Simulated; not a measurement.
# CaI2, a composed functional: a self-consistent calculation at fixed positions

Program: an electronic-structure code (development build), plane waves with its own PAW datasets. The system is an isolated atom, molecule or cluster in a periodic box.

## Input

Lengths are in Å, energies in eV and positions fractional. Keys for the starting density, mixing and convergence are left out.

```yaml
crystal:
  lattice:
    - [17.093823, 0.0, 0.0]
    - [0.0, 17.093823, 0.0]
    - [0.0, 0.0, 17.093823]
  atoms:
    - { symbol: Ca, position: [0.5, 0.5, 0.5] }
    - { symbol: I, position: [0.5, 0.5, 0.682087871] }
    - { symbol: I, position: [0.5, 0.5, 0.317912129] }
kpoints:
  mp_grid: { grid: [1, 1, 1], shift: [0.0, 0.0, 0.0] }
magnetization:
  spin_polarized: false
scf:
  occupations: { method: fermi_dirac, width: 0.0756 }
  lower_state_search: "off"
hamiltonian:
  pseudopotentials: { kind: paw }
  xc: { exchange: r2scan, correlation: pbe }
basis:
  ecutwfc: 500
```

## Result

- Free energy: -16879.6684 eV per cell, -5626.5561 eV per atom (its zero depends on the PAW datasets)
- Energy extrapolated to zero smearing: -16879.6684 eV per cell
- Valence electrons: 44
- k-points at the start of the run: 1
- Spin: not polarised

Electrons near each atom are the smooth valence density's integral over a sphere (radii in Å: Ca 1.40, I 1.40). The spheres may overlap, only waves up to 11 Å⁻¹ are summed, and the values aren't ionic charges.

| Atom | Electrons |
|---|---|
| Ca 1 | 8.19 |
| I 2 | 15.08 |
| I 3 | 15.08 |

Long-wave Fourier components of the smooth valence density, as its integral over the cell times exp(-iG·r), in electrons:

| h k l | d, Å | Re | Im |
|---|---|---|---|
| 0 0 1 | 17.094 | -23.1 | 0.00 |
| 0 1 0 | 17.094 | -43.1 | 0.00 |
| 1 0 0 | 17.094 | -43.1 | 0.00 |
| 0 1 1 | 12.087 | 22.7 | 0.00 |
| 0 1 -1 | 12.087 | 22.7 | 0.00 |
| 1 0 1 | 12.087 | 22.7 | 0.00 |
| 1 0 -1 | 12.087 | 22.7 | 0.00 |
| 1 1 0 | 12.087 | 42.3 | 0.00 |
| 1 -1 0 | 12.087 | 42.3 | 0.00 |
| 1 1 1 | 9.869 | -22.3 | 0.00 |
| 1 1 -1 | 9.869 | -22.3 | 0.00 |
| 1 -1 1 | 9.869 | -22.3 | 0.00 |
| 1 -1 -1 | 9.869 | -22.3 | 0.00 |
| 0 0 2 | 8.547 | -12.9 | 0.00 |

This state isn't known to be the ground state.
